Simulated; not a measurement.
# Hf2C2O8, a composed functional: a self-consistent calculation at fixed positions

Program: an electronic-structure code (development build), plane waves with its own PAW datasets. The cell is a known structure type with other elements put in, at an estimated volume, with no exact symmetry. It was generated, and needn't be a real material.

## Input

Lengths are in Å, energies in eV and positions fractional. Keys for the starting density, mixing and convergence are left out.

```yaml
crystal:
  lattice:
    - [-3.14631387, 3.06589711, 2.70201054]
    - [3.25366374, -3.12314108, 2.88342102]
    - [3.16924547, 3.14607267, -2.76510257]
  atoms:
    - { symbol: Hf, position: [0.856362, 0.112199, 0.745355] }
    - { symbol: Hf, position: [0.11695, 0.869412, 0.248059] }
    - { symbol: C, position: [0.371387, 0.628392, 0.749103] }
    - { symbol: C, position: [0.621325, 0.372279, 0.249125] }
    - { symbol: O, position: [0.262235, 0.209469, 0.068606] }
    - { symbol: O, position: [0.178753, 0.623782, 0.930409] }
    - { symbol: O, position: [0.631046, 0.206602, 0.430376] }
    - { symbol: O, position: [0.185418, 0.249189, 0.564744] }
    - { symbol: O, position: [0.736543, 0.813239, 0.939701] }
    - { symbol: O, position: [0.787588, 0.734172, 0.432166] }
    - { symbol: O, position: [0.374881, 0.803054, 0.561663] }
    - { symbol: O, position: [0.799095, 0.348419, 0.056084] }
kpoints:
  mp_grid: { grid: [5, 4, 4], shift: [0.5, 0.0, 0.5] }
magnetization:
  spin_polarized: false
scf:
  occupations: { method: fermi_dirac }
  lower_state_search: "off"
hamiltonian:
  pseudopotentials: { kind: paw }
  xc: { exchange: rpbe, correlation: pbe }
basis:
  ecutwfc: 420
```

## Result

- Free energy: -36527.6433 eV per cell, -3043.9703 eV per atom (its zero depends on the PAW datasets)
- Energy extrapolated to zero smearing: -36527.6433 eV per cell
- Valence electrons: 108
- k-points at the start of the run: 40
- Spin: not polarised

Electrons near each atom are the smooth valence density's integral over a sphere (radii in Å: Hf 1.40, C 1.06, O 0.95). The spheres may overlap, only waves up to 11 Å⁻¹ are summed, and the values aren't ionic charges.

| Atom | Electrons |
|---|---|
| Hf 1 | 24.90 |
| Hf 2 | 24.65 |
| C 3 | 4.11 |
| C 4 | 4.33 |
| O 5 | 5.88 |
| O 6 | 5.82 |
| O 7 | 5.91 |
| O 8 | 5.77 |
| O 9 | 5.90 |
| O 10 | 5.82 |
| O 11 | 5.91 |
| O 12 | 5.84 |

Long-wave Fourier components of the smooth valence density, as its integral over the cell times exp(-iG·r), in electrons:

| h k l | d, Å | Re | Im |
|---|---|---|---|
| 0 0 1 | 4.481 | -0.23 | -0.18 |
| 1 -1 0 | 4.446 | -0.45 | 1.12 |
| 0 1 0 | 4.293 | 25.4 | 0.72 |
| 0 1 -1 | 4.195 | -23.7 | -1.78 |
| 1 0 -1 | 4.136 | 25.6 | 1.18 |
| 1 0 0 | 4.110 | 23.1 | 2.91 |
| 1 -1 -1 | 3.210 | 45.1 | 1.36 |
| 1 -1 1 | 3.105 | -45.4 | -1.86 |
| 1 1 -1 | 2.791 | 1.03 | 2.55 |
| 1 -2 0 | 2.578 | -9.33 | 0.93 |
| 0 1 1 | 2.571 | 9.65 | 1.06 |
| 1 -2 1 | 2.529 | -12.3 | 0.58 |
| 1 0 -2 | 2.521 | -9.46 | -0.11 |
| 0 1 -2 | 2.508 | -10.2 | -0.02 |

This state isn't known to be the ground state.
